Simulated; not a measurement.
# Sr4Sn2Zn10, r2SCAN: a self-consistent calculation at fixed positions

Program: an electronic-structure code (development build), plane waves with its own PAW datasets. The cell is a known structure type with other elements put in, at an estimated volume. It was generated, and needn't be a real material.

## Input

Lengths are in Å, energies in eV and positions fractional. Keys for the starting density, mixing and convergence are left out.

```yaml
crystal:
  lattice:
    - [4.594605, 0.0, 0.0]
    - [2.297303, -8.457131, 0.0]
    - [0.0, 0.0, -9.222124]
  atoms:
    - { symbol: Sr, position: [0.79365, 0.4127, 0.75] }
    - { symbol: Sr, position: [0.20635, 0.5873, 0.25] }
    - { symbol: Sr, position: [0.0, 0.0, 0.0] }
    - { symbol: Sr, position: [0.0, 0.0, 0.5] }
    - { symbol: Sn, position: [0.44323, 0.11354, 0.75] }
    - { symbol: Sn, position: [0.55677, 0.88646, 0.25] }
    - { symbol: Zn, position: [0.18519, 0.62962, 0.89132] }
    - { symbol: Zn, position: [0.81481, 0.37038, 0.39132] }
    - { symbol: Zn, position: [0.81481, 0.37038, 0.10868] }
    - { symbol: Zn, position: [0.18519, 0.62962, 0.60868] }
    - { symbol: Zn, position: [0.3441, 0.3118, 0.98482] }
    - { symbol: Zn, position: [0.6559, 0.6882, 0.48482] }
    - { symbol: Zn, position: [0.6559, 0.6882, 0.01518] }
    - { symbol: Zn, position: [0.3441, 0.3118, 0.51518] }
    - { symbol: Zn, position: [0.60207, 0.79586, 0.75] }
    - { symbol: Zn, position: [0.39793, 0.20414, 0.25] }
kpoints:
  mp_grid: { grid: [4, 2, 2], shift: [0.0, 0.0, 0.0] }
magnetization:
  spin_polarized: false
scf:
  occupations: { method: fermi_dirac }
  lower_state_search: "off"
hamiltonian:
  pseudopotentials: { kind: paw }
  xc: r2scan
basis:
  ecutwfc: 500
```

## Result

- Free energy: -59559.7205 eV per cell, -3722.4825 eV per atom (its zero depends on the PAW datasets)
- Energy extrapolated to zero smearing: -59559.5535 eV per cell
- Valence electrons: 188
- k-points at the start of the run: 12
- Spin: not polarised

Electrons near each atom are the smooth valence density's integral over a sphere (radii in Å: Sr 1.40, Sn 1.40, Zn 1.40). The spheres may overlap, only waves up to 11 Å⁻¹ are summed, and the values aren't ionic charges.

| Atom | Electrons |
|---|---|
| Sr 1 | 8.08 |
| Sr 2 | 8.08 |
| Sr 3 | 8.03 |
| Sr 4 | 8.03 |
| Sn 5 | 12.39 |
| Sn 6 | 12.39 |
| Zn 7 | 11.26 |
| Zn 8 | 11.26 |
| Zn 9 | 11.26 |
| Zn 10 | 11.26 |
| Zn 11 | 11.31 |
| Zn 12 | 11.31 |
| Zn 13 | 11.31 |
| Zn 14 | 11.31 |
| Zn 15 | 11.20 |
| Zn 16 | 11.20 |

Long-wave Fourier components of the smooth valence density, as its integral over the cell times exp(-iG·r), in electrons:

| h k l | d, Å | Re | Im |
|---|---|---|---|
| 0 1 0 | 8.457 | -19.9 | 0.00 |
| 0 1 1 | 6.233 | -12.8 | 0.00 |
| 0 1 -1 | 6.233 | 12.8 | 0.00 |
| 0 0 2 | 4.611 | 5.96 | 0.00 |
| 1 0 0 | 4.434 | -25.7 | 0.00 |
| 1 1 0 | 4.434 | -25.7 | 0.00 |
| 0 2 0 | 4.229 | -25.4 | 0.00 |
| 0 1 2 | 4.048 | -18.0 | 0.00 |
| 0 1 -2 | 4.048 | -18.0 | 0.00 |
| 1 0 1 | 3.996 | 9.14 | 0.00 |
| 1 0 -1 | 3.996 | -9.14 | 0.00 |
| 1 1 1 | 3.996 | -9.14 | 0.00 |
| 1 1 -1 | 3.996 | 9.14 | 0.00 |
| 0 2 1 | 3.844 | 20.2 | 0.00 |

This state isn't known to be the ground state.
